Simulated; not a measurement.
# Cu2H2Cl8, revPBE: a self-consistent calculation at fixed positions

Program: an electronic-structure code (development build), plane waves with its own PAW datasets. The cell is a known structure type with other elements put in, at an estimated volume. It was generated, and needn't be a real material.

## Input

Lengths are in Å, energies in eV and positions fractional. Keys for the starting density, mixing and convergence are left out.

```yaml
crystal:
  lattice:
    - [5.326311, 0.0, 0.0]
    - [0.0, 5.326311, 0.0]
    - [0.0, 0.0, 9.853876]
  atoms:
    - { symbol: Cu, position: [0.5, 0.5, 0.5] }
    - { symbol: Cu, position: [0.5, 0.5, 0.0] }
    - { symbol: H, position: [0.5, 0.0, 0.25] }
    - { symbol: H, position: [0.0, 0.5, 0.75] }
    - { symbol: Cl, position: [0.74091, 0.22883, 0.37257] }
    - { symbol: Cl, position: [0.22883, 0.25909, 0.62743] }
    - { symbol: Cl, position: [0.25909, 0.77117, 0.37257] }
    - { symbol: Cl, position: [0.77117, 0.74091, 0.62743] }
    - { symbol: Cl, position: [0.74091, 0.77117, 0.12743] }
    - { symbol: Cl, position: [0.22883, 0.74091, 0.87257] }
    - { symbol: Cl, position: [0.25909, 0.22883, 0.12743] }
    - { symbol: Cl, position: [0.77117, 0.25909, 0.87257] }
kpoints:
  mp_grid: { grid: [4, 4, 2], shift: [0.5, 0.5, 0.5] }
magnetization:
  spin_polarized: false
scf:
  occupations: { method: fermi_dirac }
  lower_state_search: "off"
hamiltonian:
  pseudopotentials: { kind: paw }
  xc: revpbe
basis:
  ecutwfc: 420
```

## Result

- Free energy: -21947.1248 eV per cell, -1828.9271 eV per atom (its zero depends on the PAW datasets)
- Energy extrapolated to zero smearing: -21946.8280 eV per cell
- Valence electrons: 96
- k-points at the start of the run: 3
- Spin: not polarised

Electrons near each atom are the smooth valence density's integral over a sphere (radii in Å: Cu 1.40, H 0.66, Cl 1.28). The spheres may overlap, only waves up to 11 Å⁻¹ are summed, and the values aren't ionic charges.

| Atom | Electrons |
|---|---|
| Cu 1 | 18.42 |
| Cu 2 | 18.42 |
| H 3 | 0.37 |
| H 4 | 0.37 |
| Cl 5 | 6.08 |
| Cl 6 | 6.08 |
| Cl 7 | 6.08 |
| Cl 8 | 6.08 |
| Cl 9 | 6.08 |
| Cl 10 | 6.08 |
| Cl 11 | 6.08 |
| Cl 12 | 6.08 |

Long-wave Fourier components of the smooth valence density, as its integral over the cell times exp(-iG·r), in electrons:

| h k l | d, Å | Re | Im |
|---|---|---|---|
| 0 1 0 | 5.326 | -32.5 | 0.00 |
| 1 0 0 | 5.326 | -32.5 | 0.00 |
| 0 0 2 | 4.927 | 30.9 | 0.00 |
| 0 1 1 | 4.686 | 0.00 | -4.23 |
| 0 1 -1 | 4.686 | 0.00 | 4.23 |
| 1 0 1 | 4.686 | 0.00 | 4.23 |
| 1 0 -1 | 4.686 | 0.00 | -4.23 |
| 1 1 0 | 3.766 | 29.8 | 0.00 |
| 1 -1 0 | 3.766 | 29.8 | 0.00 |
| 0 1 2 | 3.617 | -30.8 | 0.00 |
| 0 1 -2 | 3.617 | -30.8 | 0.00 |
| 1 0 2 | 3.617 | -30.8 | 0.00 |
| 1 0 -2 | 3.617 | -30.8 | 0.00 |
| 1 1 2 | 2.992 | 29.8 | 27.3 |

This state isn't known to be the ground state.
